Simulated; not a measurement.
# Re4Co4Si4, r2SCAN: a self-consistent calculation at fixed positions

Program: an electronic-structure code (development build), plane waves with its own PAW datasets. The cell is a known structure type with other elements put in, at an estimated volume. It was generated, and needn't be a real material.

## Input

Lengths are in Å, energies in eV and positions fractional. Keys for the starting density, mixing and convergence are left out.

```yaml
crystal:
  lattice:
    - [6.160198, 0.0, 0.0]
    - [0.0, 3.513101, 0.0]
    - [0.0, 0.0, 7.14836]
  atoms:
    - { symbol: Re, position: [0.021, 0.25, 0.18] }
    - { symbol: Re, position: [0.479, 0.75, 0.68] }
    - { symbol: Re, position: [0.521, 0.25, 0.32] }
    - { symbol: Re, position: [0.979, 0.75, 0.82] }
    - { symbol: Co, position: [0.142, 0.25, 0.561] }
    - { symbol: Co, position: [0.358, 0.75, 0.061] }
    - { symbol: Co, position: [0.642, 0.25, 0.939] }
    - { symbol: Co, position: [0.858, 0.75, 0.439] }
    - { symbol: Si, position: [0.765, 0.25, 0.623] }
    - { symbol: Si, position: [0.735, 0.75, 0.123] }
    - { symbol: Si, position: [0.265, 0.25, 0.877] }
    - { symbol: Si, position: [0.235, 0.75, 0.377] }
kpoints:
  mp_grid: { grid: [3, 5, 3], shift: [0.0, 0.5, 0.0] }
magnetization:
  spin_polarized: false
scf:
  occupations: { method: fermi_dirac }
  lower_state_search: "off"
hamiltonian:
  pseudopotentials: { kind: paw }
  xc: r2scan
basis:
  ecutwfc: 500
```

## Result

- Free energy: -66607.2551 eV per cell, -5550.6046 eV per atom (its zero depends on the PAW datasets)
- Energy extrapolated to zero smearing: -66607.0637 eV per cell
- Valence electrons: 144
- k-points at the start of the run: 12
- Spin: not polarised

Electrons near each atom are the smooth valence density's integral over a sphere (radii in Å: Re 1.40, Co 1.39, Si 1.40). The spheres may overlap, only waves up to 11 Å⁻¹ are summed, and the values aren't ionic charges.

| Atom | Electrons |
|---|---|
| Re 1 | 13.58 |
| Re 2 | 13.58 |
| Re 3 | 13.58 |
| Re 4 | 13.58 |
| Co 5 | 17.28 |
| Co 6 | 17.28 |
| Co 7 | 17.28 |
| Co 8 | 17.28 |
| Si 9 | 4.17 |
| Si 10 | 4.17 |
| Si 11 | 4.17 |
| Si 12 | 4.17 |

Long-wave Fourier components of the smooth valence density, as its integral over the cell times exp(-iG·r), in electrons:

| h k l | d, Å | Re | Im |
|---|---|---|---|
| 1 0 1 | 4.667 | -15.9 | 0.00 |
| 1 0 -1 | 4.667 | -15.9 | 0.00 |
| 0 0 2 | 3.574 | 15.0 | 0.00 |
| 0 1 1 | 3.153 | -8.45 | 0.00 |
| 0 1 -1 | 3.153 | 8.45 | 0.00 |
| 1 0 2 | 3.091 | -26.5 | 0.00 |
| 1 0 -2 | 3.091 | 26.5 | 0.00 |
| 2 0 0 | 3.080 | 17.2 | 0.00 |
| 2 0 1 | 2.829 | 10.3 | 0.00 |
| 2 0 -1 | 2.829 | -10.3 | 0.00 |
| 1 1 1 | 2.807 | 31.0 | 0.00 |
| 1 1 -1 | 2.807 | 31.0 | 0.00 |
| 1 -1 1 | 2.807 | -31.0 | 0.00 |
| 1 -1 -1 | 2.807 | -31.0 | 0.00 |

This state isn't known to be the ground state.
